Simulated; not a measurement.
# F6VHf, PBE +U: a self-consistent calculation at fixed positions

Program: an electronic-structure code (development build), plane waves with its own PAW datasets. The cell is strained, with displaced atoms. It was generated, and needn't be a real material.

## Input

Lengths are in Å, energies in eV and positions fractional. Keys for the starting density, mixing and convergence are left out.

```yaml
crystal:
  lattice:
    - [-0.002481, 3.931388, 3.927747]
    - [3.930256, 0.001844, 3.923422]
    - [3.930718, 3.927526, 0.001381]
  atoms:
    - { symbol: F, position: [0.253171, 0.287552, 0.732789] }
    - { symbol: F, position: [0.781363, 0.749918, 0.228107] }
    - { symbol: F, position: [0.774549, 0.24113, 0.239061] }
    - { symbol: F, position: [0.250826, 0.761484, 0.750717] }
    - { symbol: F, position: [0.220948, 0.749362, 0.281146] }
    - { symbol: F, position: [0.744566, 0.24986, 0.742732] }
    - { symbol: V, position: [0.505438, 0.554951, 0.476175] }
    - { symbol: Hf, position: [0.011173, 0.004589, 0.993425] }
kpoints:
  mp_grid: { grid: [4, 4, 4], shift: [0.0, 0.0, 0.0] }
magnetization:
  spin_polarized: true
scf:
  occupations: { method: tetrahedron }
hamiltonian:
  pseudopotentials: { kind: paw }
  xc: pbe
  hubbard:
    projectors: all-electron-ortho-atomic
    sites: [{ species: V, l: d, u: 3.21, j: 0.52 }]
total_charge: 1
basis:
  ecutwfc: 420
```

## Result

- Free energy: -23498.3255 eV per cell, -2937.2907 eV per atom (its zero depends on the PAW datasets)
- Valence electrons: 80
- k-points at the start of the run: 36
- Spin: collinear
- Total spin moment of the cell: about 2.0 μB

Electrons near each atom are the smooth valence density's integral over a sphere (radii in Å: F 0.96, V 1.40, Hf 1.40). The spheres may overlap, only waves up to 11 Å⁻¹ are summed, and the values aren't ionic charges. The spin moments are the program's own, from other spheres that don't overlap.

| Atom | Electrons | Spin moment, μB |
|---|---|---|
| F 1 | 6.73 | 0.00 |
| F 2 | 6.83 | 0.01 |
| F 3 | 6.78 | 0.00 |
| F 4 | 6.82 | 0.01 |
| F 5 | 6.79 | 0.01 |
| F 6 | 6.74 | 0.01 |
| V 7 | 12.50 | 1.47 |
| Hf 8 | 24.75 | 0.00 |

Eigenvalues of the Hubbard occupation matrices (spin up; spin down):

- V 7 3d: 0.09 0.16 0.19 0.99 0.99; 0.06 0.06 0.08 0.15 0.17

Long-wave Fourier components of the smooth valence density, as its integral over the cell times exp(-iG·r), in electrons:

| h k l | d, Å | Re | Im |
|---|---|---|---|
| 1 0 0 | 4.540 | 13.9 | -1.22 |
| 1 1 1 | 4.536 | 10.3 | 1.01 |
| 0 0 1 | 4.534 | 10.1 | -0.41 |
| 0 1 0 | 4.534 | 10.8 | 2.81 |
| 0 1 1 | 3.932 | 41.0 | -2.70 |
| 1 0 1 | 3.929 | 41.3 | -0.32 |
| 1 1 0 | 3.925 | 40.8 | -2.37 |
| 1 -1 0 | 2.780 | 13.3 | 1.45 |
| 1 0 -1 | 2.779 | 13.5 | 2.22 |
| 2 1 1 | 2.779 | 13.5 | -4.84 |
| 1 1 2 | 2.778 | 13.7 | -0.04 |
| 1 2 1 | 2.777 | 12.8 | -2.32 |
| 0 1 -1 | 2.775 | 13.1 | -3.58 |
| 1 -1 -1 | 2.372 | 9.95 | -2.02 |

This state isn't known to be the ground state.
